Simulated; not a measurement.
# WMg2, r2SCAN: a self-consistent calculation at fixed positions

Program: an electronic-structure code (development build), plane waves with its own PAW datasets. The cell is a crystal's, with a point defect. It was generated, and needn't be a real material.

## Input

Lengths are in Å, energies in eV and positions fractional. Keys for the starting density, mixing and convergence are left out.

```yaml
crystal:
  lattice:
    - [4.803596, 0.021261, 0.010885]
    - [0.025713, 5.73541, 0.067048]
    - [0.040532, 0.05841, 5.034815]
  atoms:
    - { symbol: W, position: [0.995169, 0.848185, 0.77557] }
    - { symbol: Mg, position: [0.5176, 0.687213, 0.24601] }
    - { symbol: Mg, position: [0.500041, 0.333147, 0.771756] }
kpoints:
  mp_grid: { grid: [4, 3, 4], shift: [0.0, 0.0, 0.5] }
magnetization:
  spin_polarized: false
scf:
  occupations: { method: fermi_dirac }
  lower_state_search: "off"
hamiltonian:
  pseudopotentials: { kind: paw }
  xc: r2scan
basis:
  ecutwfc: 500
```

## Result

- Free energy: -14240.8629 eV per cell, -4746.9543 eV per atom (its zero depends on the PAW datasets)
- Energy extrapolated to zero smearing: -14240.7624 eV per cell
- Valence electrons: 34
- k-points at the start of the run: 24
- Spin: not polarised

Electrons near each atom are the smooth valence density's integral over a sphere (radii in Å: W 1.40, Mg 1.40). The spheres may overlap, only waves up to 11 Å⁻¹ are summed, and the values aren't ionic charges.

| Atom | Electrons |
|---|---|
| W 1 | 11.76 |
| Mg 2 | 8.61 |
| Mg 3 | 8.58 |

Long-wave Fourier components of the smooth valence density, as its integral over the cell times exp(-iG·r), in electrons:

| h k l | d, Å | Re | Im |
|---|---|---|---|
| 0 1 0 | 5.734 | -1.07 | 9.94 |
| 0 0 1 | 5.034 | 3.14 | 10.7 |
| 1 0 0 | 4.803 | -6.01 | 1.26 |
| 0 1 1 | 3.827 | 6.67 | 4.81 |
| 0 1 -1 | 3.740 | -6.22 | -3.77 |
| 1 1 0 | 3.698 | 10.7 | 6.54 |
| 1 -1 0 | 3.666 | 12.7 | -6.82 |
| 1 0 1 | 3.493 | 0.69 | 8.26 |
| 1 0 -1 | 3.458 | -0.43 | -8.03 |
| 1 1 1 | 3.013 | -17.5 | 7.10 |
| 1 -1 -1 | 2.974 | -16.4 | -5.91 |
| 1 -1 1 | 2.954 | 18.9 | 2.71 |
| 1 1 -1 | 2.948 | 19.6 | -3.77 |
| 0 2 0 | 2.867 | -10.6 | 7.47 |

This state isn't known to be the ground state.
